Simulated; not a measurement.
# Pt4Zr4Ge4, r2SCAN: a self-consistent calculation at fixed positions

Program: an electronic-structure code (development build), plane waves with its own PAW datasets. The cell is a slab in vacuum. It was generated, and needn't be a real material.

## Input

Lengths are in Å, energies in eV and positions fractional. Keys for the starting density, mixing and convergence are left out.

```yaml
crystal:
  lattice:
    - [6.537556, 0.0, 0.0]
    - [-0.061735, -7.709698, 0.0]
    - [0.0, 0.0, 19.01276309]
  atoms:
    - { symbol: Pt, position: [0.143383, 0.056827, 0.45082995] }
    - { symbol: Pt, position: [0.355649, 0.555285, 0.55160503] }
    - { symbol: Pt, position: [0.655449, 0.439458, 0.45221807] }
    - { symbol: Pt, position: [0.854627, 0.940755, 0.55194947] }
    - { symbol: Zr, position: [0.016735, 0.67744, 0.44706811] }
    - { symbol: Zr, position: [0.4718, 0.17145, 0.55293189] }
    - { symbol: Zr, position: [0.535875, 0.814462, 0.44731948] }
    - { symbol: Zr, position: [0.976308, 0.309146, 0.54976666] }
    - { symbol: Ge, position: [0.248636, 0.378243, 0.44891681] }
    - { symbol: Ge, position: [0.242519, 0.874809, 0.5480341] }
    - { symbol: Ge, position: [0.754206, 0.120649, 0.44945297] }
    - { symbol: Ge, position: [0.751365, 0.616579, 0.54862117] }
kpoints:
  mp_grid: { grid: [3, 3, 1], shift: [0.0, 0.5, 0.0] }
magnetization:
  spin_polarized: false
scf:
  occupations: { method: methfessel_paxton, width: 0.0279 }
  lower_state_search: "off"
hamiltonian:
  pseudopotentials: { kind: paw }
  xc: r2scan
efield:
  axis: 3
  dipole_correction: true
  amplitude: 0.291
basis:
  ecutwfc: 500
```

## Result

- Free energy: -84137.4125 eV per cell, -7011.4510 eV per atom (its zero depends on the PAW datasets)
- Energy extrapolated to zero smearing: -84137.4125 eV per cell
- Valence electrons: 176
- k-points at the start of the run: 5
- Spin: not polarised

Electrons near each atom are the smooth valence density's integral over a sphere (radii in Å: Pt 1.40, Zr 1.40, Ge 1.40). The spheres may overlap, only waves up to 11 Å⁻¹ are summed, and the values aren't ionic charges.

| Atom | Electrons |
|---|---|
| Pt 1 | 17.10 |
| Pt 2 | 17.03 |
| Pt 3 | 17.11 |
| Pt 4 | 17.07 |
| Zr 5 | 9.92 |
| Zr 6 | 9.87 |
| Zr 7 | 9.88 |
| Zr 8 | 9.93 |
| Ge 9 | 13.18 |
| Ge 10 | 13.26 |
| Ge 11 | 13.24 |
| Ge 12 | 13.30 |

Long-wave Fourier components of the smooth valence density, as its integral over the cell times exp(-iG·r), in electrons:

| h k l | d, Å | Re | Im |
|---|---|---|---|
| 0 0 1 | 19.013 | -165 | -0.04 |
| 0 0 2 | 9.506 | 134 | 0.00 |
| 0 1 0 | 7.710 | 0.22 | -0.25 |
| 0 1 1 | 7.145 | -6.73 | 0.55 |
| 0 1 -1 | 7.145 | 6.42 | 0.03 |
| 1 0 0 | 6.537 | 2.33 | 1.72 |
| 0 0 3 | 6.338 | -89.9 | 0.09 |
| 1 0 1 | 6.182 | -1.74 | -2.17 |
| 1 0 -1 | 6.182 | -2.67 | -1.10 |
| 0 1 2 | 5.988 | 12.5 | -0.81 |
| 0 1 -2 | 5.988 | -12.5 | 0.07 |
| 1 0 2 | 5.387 | 1.00 | 2.33 |
| 1 0 -2 | 5.387 | 2.74 | 0.46 |
| 1 -1 0 | 5.006 | 20.0 | -0.14 |

This state isn't known to be the ground state.
